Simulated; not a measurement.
# Sn2Na2, PBE: a self-consistent calculation at fixed positions

Program: an electronic-structure code (development build), plane waves with its own PAW datasets. The cell is a known structure type with other elements put in, at an estimated volume. It was generated, and needn't be a real material.

## Input

Lengths are in Å, energies in eV and positions fractional. Keys for the starting density, mixing and convergence are left out.

```yaml
crystal:
  lattice:
    - [0.0, 3.617686, 3.617686]
    - [3.617686, 0.0, 3.617686]
    - [3.617686, 3.617686, 0.0]
  atoms:
    - { symbol: Sn, position: [0.5, 0.5, 0.5] }
    - { symbol: Sn, position: [0.75, 0.75, 0.75] }
    - { symbol: Na, position: [0.0, 0.0, 0.0] }
    - { symbol: Na, position: [0.25, 0.25, 0.25] }
kpoints:
  mp_grid: { grid: [4, 4, 4], shift: [0.0, 0.0, 0.0] }
magnetization:
  spin_polarized: false
scf:
  occupations: { method: fermi_dirac, width: 0.1416 }
  lower_state_search: "off"
hamiltonian:
  pseudopotentials: { kind: paw }
  xc: pbe
basis:
  ecutwfc: 420
```

## Result

- Free energy: -15021.8616 eV per cell, -3755.4654 eV per atom (its zero depends on the PAW datasets)
- Energy extrapolated to zero smearing: -15021.8437 eV per cell
- Valence electrons: 46
- k-points at the start of the run: 8
- Spin: not polarised

Electrons near each atom are the smooth valence density's integral over a sphere (radii in Å: Sn 1.40, Na 1.40). The spheres may overlap, only waves up to 11 Å⁻¹ are summed, and the values aren't ionic charges.

| Atom | Electrons |
|---|---|
| Sn 1 | 12.23 |
| Sn 2 | 12.23 |
| Na 3 | 8.36 |
| Na 4 | 8.36 |

Long-wave Fourier components of the smooth valence density, as the integral over the cell of the density times exp(-iG·r), in electrons:

| h k l | d, Å | Re | Im |
|---|---|---|---|
| 0 0 1 | 4.177 | -2.86 | 2.86 |
| 0 1 0 | 4.177 | -2.86 | 2.86 |
| 1 0 0 | 4.177 | -2.86 | 2.86 |
| 1 1 1 | 4.177 | -2.86 | -2.86 |
| 0 1 -1 | 2.558 | 26.3 | 0.00 |
| 1 0 -1 | 2.558 | 26.3 | 0.00 |
| 1 1 2 | 2.558 | 26.3 | 0.00 |
| 1 2 1 | 2.558 | 26.3 | 0.00 |
| 1 -1 0 | 2.558 | 26.3 | 0.00 |
| 2 1 1 | 2.558 | 26.3 | 0.00 |
| 0 1 2 | 2.182 | -0.14 | -0.14 |
| 0 2 1 | 2.182 | -0.14 | -0.14 |
| 1 0 2 | 2.182 | -0.14 | -0.14 |
| 1 1 -1 | 2.182 | -0.14 | 0.14 |

This state isn't known to be the ground state.
